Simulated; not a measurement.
# K4O4, PBE: a self-consistent calculation at fixed positions

Program: an electronic-structure code (development build), plane waves with its own PAW datasets. The cell is strained, with displaced atoms. It was generated, and needn't be a real material.

## Input

Lengths are in Å, energies in eV and positions fractional. Keys for the starting density, mixing and convergence are left out.

```yaml
crystal:
  lattice:
    - [3.373452, 3.5318, 0.036947]
    - [3.353457, -3.512562, 0.034837]
    - [-0.069046, -0.001953, -6.502513]
  atoms:
    - { symbol: K, position: [0.404164, 0.089459, 0.750498] }
    - { symbol: K, position: [0.09865, 0.419681, 0.246933] }
    - { symbol: K, position: [0.592748, 0.912325, 0.242682] }
    - { symbol: K, position: [0.90758, 0.588548, 0.748563] }
    - { symbol: O, position: [0.096477, 0.913391, 0.058086] }
    - { symbol: O, position: [0.428734, 0.591638, 0.561316] }
    - { symbol: O, position: [0.923131, 0.077347, 0.93765] }
    - { symbol: O, position: [0.569455, 0.423235, 0.436079] }
kpoints:
  mp_grid: { grid: [4, 4, 3], shift: [0.5, 0.5, 0.0] }
magnetization:
  spin_polarized: false
scf:
  occupations: { method: cold, width: 0.0518 }
  lower_state_search: "off"
hamiltonian:
  pseudopotentials: { kind: paw }
  xc: pbe
basis:
  ecutwfc: 420
```

## Result

- Free energy: -8418.9401 eV per cell, -1052.3675 eV per atom (its zero depends on the PAW datasets)
- Energy extrapolated to zero smearing: -8418.9401 eV per cell
- Valence electrons: 60
- k-points at the start of the run: 24
- Spin: not polarised

Electrons near each atom are the smooth valence density's integral over a sphere (radii in Å: K 1.40, O 0.95). The spheres may overlap, only waves up to 11 Å⁻¹ are summed, and the values aren't ionic charges.

| Atom | Electrons |
|---|---|
| K 1 | 7.90 |
| K 2 | 7.91 |
| K 3 | 7.90 |
| K 4 | 7.91 |
| O 5 | 5.72 |
| O 6 | 5.82 |
| O 7 | 5.72 |
| O 8 | 5.82 |

Long-wave Fourier components of the smooth valence density, as the integral over the cell of the density times exp(-iG·r), in electrons:

| h k l | d, Å | Re | Im |
|---|---|---|---|
| 0 0 1 | 6.501 | 0.52 | 0.07 |
| 1 0 0 | 4.878 | -0.61 | -0.98 |
| 0 1 0 | 4.851 | -0.09 | 0.97 |
| 1 0 -1 | 3.932 | 16.9 | -0.93 |
| 0 1 -1 | 3.916 | 16.6 | -0.54 |
| 1 0 1 | 3.873 | 16.1 | 0.09 |
| 0 1 1 | 3.860 | 16.7 | 0.38 |
| 1 -1 0 | 3.522 | 0.28 | -0.24 |
| 1 1 0 | 3.363 | -3.38 | -0.24 |
| 0 0 2 | 3.251 | -8.54 | -0.48 |
| 1 -1 -1 | 3.098 | -13.6 | -0.65 |
| 1 -1 1 | 3.096 | 12.1 | 0.02 |
| 1 1 -1 | 3.013 | -1.49 | 0.09 |
| 1 1 1 | 2.961 | 1.03 | 0.08 |

This state isn't known to be the ground state.
